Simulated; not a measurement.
# Ag4Hg2Se4, a composed functional: a self-consistent calculation at fixed positions

Program: an electronic-structure code (development build), plane waves with its own PAW datasets. The cell is a known structure type with other elements put in, then strained and with its atoms displaced. It was generated, and needn't be a real material.

## Input

Lengths are in Å, energies in eV and positions fractional. Keys for the starting density, mixing and convergence are left out.

```yaml
crystal:
  lattice:
    - [4.427332, -0.160127, -0.052734]
    - [-0.317329, 8.416364, 0.124334]
    - [-2.205495, 0.174489, 6.505195]
  atoms:
    - { symbol: Ag, position: [0.65276, 0.14893, 0.411165] }
    - { symbol: Ag, position: [0.363595, 0.657059, 0.09065] }
    - { symbol: Ag, position: [0.371265, 0.864834, 0.590466] }
    - { symbol: Ag, position: [0.646037, 0.352966, 0.907113] }
    - { symbol: Hg, position: [0.992374, 0.002361, 0.997763] }
    - { symbol: Hg, position: [0.017316, 0.50275, 0.510172] }
    - { symbol: Se, position: [0.180466, 0.359158, 0.23192] }
    - { symbol: Se, position: [0.799512, 0.887642, 0.246431] }
    - { symbol: Se, position: [0.783208, 0.617028, 0.747487] }
    - { symbol: Se, position: [0.212698, 0.122926, 0.746418] }
kpoints:
  mp_grid: { grid: [4, 2, 3], shift: [0.0, 0.0, 0.0] }
magnetization:
  spin_polarized: false
scf:
  occupations: { method: fermi_dirac }
  lower_state_search: "off"
hamiltonian:
  pseudopotentials: { kind: paw }
  xc:
    exchange: { pbe: { weight: 1.0, kappa: 0.49, mu: 0.1851 } }
    correlation: pbe
basis:
  ecutwfc: 420
```

## Result

- Free energy: -79498.9008 eV per cell, -7949.8901 eV per atom (its zero depends on the PAW datasets)
- Energy extrapolated to zero smearing: -79498.8834 eV per cell
- Valence electrons: 180
- k-points at the start of the run: 14
- Spin: not polarised

Electrons near each atom are the smooth valence density's integral over a sphere (radii in Å: Ag 1.40, Hg 1.40, Se 1.40). The spheres may overlap, only waves up to 11 Å⁻¹ are summed, and the values aren't ionic charges.

| Atom | Electrons |
|---|---|
| Ag 1 | 17.89 |
| Ag 2 | 17.89 |
| Ag 3 | 17.88 |
| Ag 4 | 18.02 |
| Hg 5 | 18.75 |
| Hg 6 | 18.56 |
| Se 7 | 14.91 |
| Se 8 | 15.14 |
| Se 9 | 14.99 |
| Se 10 | 15.05 |

Long-wave Fourier components of the smooth valence density, as its integral over the cell times exp(-iG·r), in electrons:

| h k l | d, Å | Re | Im |
|---|---|---|---|
| 0 1 0 | 8.397 | 3.32 | -2.58 |
| 0 0 1 | 6.476 | 1.20 | 1.81 |
| 0 1 1 | 5.200 | -0.78 | -2.94 |
| 0 1 -1 | 5.059 | -0.15 | 2.82 |
| 0 2 0 | 4.198 | 15.4 | -0.13 |
| 1 0 -1 | 4.193 | 0.47 | 3.80 |
| 1 0 0 | 4.170 | 7.39 | 1.76 |
| 1 -1 -1 | 3.876 | -2.27 | 0.68 |
| 1 -1 0 | 3.828 | -4.32 | 3.53 |
| 1 1 0 | 3.648 | 1.82 | -3.50 |
| 1 1 -1 | 3.638 | 0.81 | 0.57 |
| 0 2 1 | 3.570 | 15.4 | 7.34 |
| 0 2 -1 | 3.478 | -21.2 | -2.96 |
| 0 0 2 | 3.238 | 3.32 | -5.24 |

This state isn't known to be the ground state.
